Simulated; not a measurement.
# NH4, a composed functional: a self-consistent calculation at fixed positions

Program: an electronic-structure code (development build), plane waves with its own PAW datasets. The system is an isolated atom, molecule or cluster in a periodic box.

## Input

Lengths are in Å, energies in eV and positions fractional. Keys for the starting density, mixing and convergence are left out.

```yaml
crystal:
  lattice:
    - [12.615553, 0.0, 0.0]
    - [0.0, 12.572573, 0.0]
    - [0.0, 0.0, 12.521457]
  atoms:
    - { symbol: "N", position: [0.486140549, 0.497866432, 0.501503219] }
    - { symbol: H, position: [0.442390593, 0.521579127, 0.445715067] }
    - { symbol: H, position: [0.457476272, 0.44390291, 0.533189857] }
    - { symbol: H, position: [0.495423357, 0.55609709, 0.554284933] }
    - { symbol: H, position: [0.557609407, 0.488091887, 0.473421811] }
kpoints:
  mp_grid: { grid: [1, 1, 1], shift: [0, 0, 0] }
magnetization:
  spin_polarized: false
scf:
  occupations: { method: fermi_dirac }
hamiltonian:
  pseudopotentials: { kind: paw }
  xc:
    exchange: hjs_pbesol
    correlation: pbesol
    exx: { coeff: 0.292, omega: 0.211 }
total_charge: 1
basis:
  ecutwfc: 420
```

## Result

- Free energy: -438.5789 eV per cell, -87.7158 eV per atom (its zero depends on the PAW datasets)
- Valence electrons: 8
- k-points at the start of the run: 1
- Spin: not polarised

Electrons near each atom are the smooth valence density's integral over a sphere (radii in Å: N 1.02, H 0.66). The spheres may overlap, only waves up to 11 Å⁻¹ are summed, and the values aren't ionic charges.

| Atom | Electrons |
|---|---|
| N 1 | 5.97 |
| H 2 | 1.10 |
| H 3 | 1.28 |
| H 4 | 0.98 |
| H 5 | 1.01 |

Long-wave Fourier components of the smooth valence density, as its integral over the cell times exp(-iG·r), in electrons:

| h k l | d, Å | Re | Im |
|---|---|---|---|
| 1 0 0 | 12.616 | -7.71 | -0.65 |
| 0 1 0 | 12.573 | -7.75 | -0.03 |
| 0 0 1 | 12.521 | -7.74 | 0.08 |
| 1 1 0 | 8.905 | 7.47 | 0.65 |
| 1 -1 0 | 8.905 | 7.48 | 0.60 |
| 1 0 1 | 8.887 | 7.47 | 0.53 |
| 1 0 -1 | 8.887 | 7.46 | 0.71 |
| 0 1 1 | 8.872 | 7.49 | -0.02 |
| 0 1 -1 | 8.872 | 7.51 | 0.10 |
| 1 1 1 | 7.257 | -7.22 | -0.58 |
| 1 1 -1 | 7.257 | -7.23 | -0.68 |
| 1 -1 1 | 7.257 | -7.25 | -0.47 |
| 1 -1 -1 | 7.257 | -7.23 | -0.65 |
| 2 0 0 | 6.308 | 6.91 | 1.20 |

This state isn't known to be the ground state.
